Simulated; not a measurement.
# LiCoO2, revPBE0: a self-consistent calculation at fixed positions

Program: an electronic-structure code (development build), plane waves with its own PAW datasets. The cell matches entry 4505482 of the Crystallography Open Database, at 1.045 times its volume per atom.

## Input

Lengths are in Å, energies in eV and positions fractional. Keys for the starting density, mixing and convergence are left out.

```yaml
crystal:
  lattice:
    - [1.428398, 2.474057, 0.0]
    - [-1.428398, 2.474057, 0.0]
    - [0.0, -1.649371, 4.753415]
  atoms:
    - { symbol: Li, position: [0.0, 0.0, 0.0] }
    - { symbol: Co, position: [0.5, 0.5, 0.5], spin: 3.0 }
    - { symbol: O, position: [0.2397, 0.2397, 0.7191] }
    - { symbol: O, position: [0.7603, 0.7603, 0.2809] }
kpoints:
  mp_grid: { grid: [5, 5, 2], shift: [0, 0, 0] }
magnetization:
  spin_polarized: true
scf:
  occupations: { method: fermi_dirac }
hamiltonian:
  pseudopotentials: { kind: paw }
  xc: revpbe0
basis:
  ecutwfc: 420
```

## Result

The hybrid ran on the mesh above. Its free energy and density were then corrected to a 7×7×4 mesh, by adding the change that a revPBE run showed between the two meshes.

- Free energy: -6470.3074 eV per cell, -1617.5769 eV per atom (its zero depends on the PAW datasets)
- Valence electrons: 32
- k-points at the start of the run: 18
- Spin: collinear, with every site's spin moment under 0.01 μB

Electrons near each atom are the smooth valence density's integral over a sphere (radii in Å: Li 1.40, Co 1.39, O 0.95). The spheres may overlap, only waves up to 11 Å⁻¹ are summed, and the values aren't ionic charges.

| Atom | Electrons |
|---|---|
| Li 1 | 3.26 |
| Co 2 | 17.52 |
| O 3 | 5.76 |
| O 4 | 5.76 |

Long-wave Fourier components of the smooth valence density, as its integral over the cell times exp(-iG·r), in electrons:

| h k l | d, Å | Re | Im |
|---|---|---|---|
| 0 0 1 | 4.753 | -14.4 | 0.00 |
| 0 1 0 | 2.438 | -8.91 | 0.00 |
| 1 0 0 | 2.438 | -8.91 | 0.00 |
| 1 1 -1 | 2.438 | -8.91 | 0.00 |
| 0 0 2 | 2.377 | 5.62 | 0.00 |
| 0 1 -1 | 2.337 | 5.11 | 0.00 |
| 1 0 -1 | 2.337 | 5.11 | 0.00 |
| 1 1 0 | 2.337 | 5.11 | 0.00 |
| 0 1 1 | 2.033 | 17.2 | 0.00 |
| 1 1 -2 | 2.033 | 17.2 | 0.00 |
| 1 0 1 | 2.033 | 17.2 | 0.00 |
| 0 1 -2 | 1.869 | -5.86 | 0.00 |
| 1 0 -2 | 1.869 | -5.86 | 0.00 |
| 1 1 1 | 1.869 | -5.86 | 0.00 |

This state isn't known to be the ground state. A hybrid can settle in a wrong state on a partly filled d or f shell, so these values are doubtful.
